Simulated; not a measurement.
# F2Ba2O2Pd, LDA with spin-orbit coupling: a self-consistent calculation at fixed positions

Program: an electronic-structure code (development build), plane waves with its own PAW datasets. The cell matches entry 7117865 of the Crystallography Open Database, at 1.046 times its volume per atom.

## Input

Lengths are in Å, energies in eV and positions fractional. Keys for the starting density, mixing and convergence are left out.

```yaml
crystal:
  lattice:
    - [0.0, 4.202422, 0.0]
    - [4.202422, 0.0, 0.0]
    - [2.101211, 2.101211, -7.129185]
  atoms:
    - { symbol: F, position: [0.75, 0.25, 0.5] }
    - { symbol: F, position: [0.25, 0.75, 0.5] }
    - { symbol: Ba, position: [0.3652, 0.3652, 0.2696] }
    - { symbol: Ba, position: [0.6348, 0.6348, 0.7304] }
    - { symbol: O, position: [0.5, 0.0, 0.0] }
    - { symbol: O, position: [0.0, 0.5, 0.0] }
    - { symbol: Pd, position: [0.0, 0.0, 0.0], spin: 1, spin_axis: [0.27205, 0.27205, -0.92303] }
kpoints:
  mp_grid: { grid: [5, 5, 3], shift: [0.5, 0.5, 0.0] }
magnetization:
  noncollinear: true
  spin_orbit: true
scf:
  occupations: { method: fermi_dirac, width: 0.128 }
hamiltonian:
  pseudopotentials: { kind: paw_fr }
  xc: lda
total_charge: 1
basis:
  ecutwfc: 420
```

## Result

- Free energy: -21127.7563 eV per cell, -3018.2509 eV per atom (its zero depends on the PAW datasets)
- Energy extrapolated to zero smearing: -21127.6376 eV per cell
- Valence electrons: 63
- k-points at the start of the run: 24
- Spin: spinor wavefunctions, with every site's spin moment under 0.01 μB

Electrons near each atom are the smooth valence density's integral over a sphere (radii in Å: F 0.96, Ba 1.40, O 0.95, Pd 1.40). The spheres may overlap, only waves up to 11 Å⁻¹ are summed, and the values aren't ionic charges.

| Atom | Electrons |
|---|---|
| F 1 | 6.64 |
| F 2 | 6.64 |
| Ba 3 | 7.31 |
| Ba 4 | 7.31 |
| O 5 | 5.48 |
| O 6 | 5.48 |
| Pd 7 | 17.08 |

Long-wave Fourier components of the smooth valence density, as its integral over the cell times exp(-iG·r), in electrons:

| h k l | d, Å | Re | Im |
|---|---|---|---|
| 0 0 1 | 7.129 | 12.2 | 0.00 |
| 0 1 0 | 4.031 | 6.66 | 0.00 |
| 0 1 1 | 4.031 | 6.66 | 0.00 |
| 1 0 0 | 4.031 | 6.66 | 0.00 |
| 1 0 1 | 4.031 | 6.66 | 0.00 |
| 0 0 2 | 3.565 | 25.8 | 0.00 |
| 0 1 2 | 3.148 | 18.0 | 0.00 |
| 0 1 -1 | 3.148 | 18.0 | 0.00 |
| 1 0 2 | 3.148 | 18.0 | 0.00 |
| 1 0 -1 | 3.148 | 18.0 | 0.00 |
| 1 1 1 | 2.972 | -1.57 | 0.00 |
| 1 -1 0 | 2.972 | -1.57 | 0.00 |
| 1 1 0 | 2.743 | 12.2 | 0.00 |
| 1 1 2 | 2.743 | 12.2 | 0.00 |

This state isn't known to be the ground state.
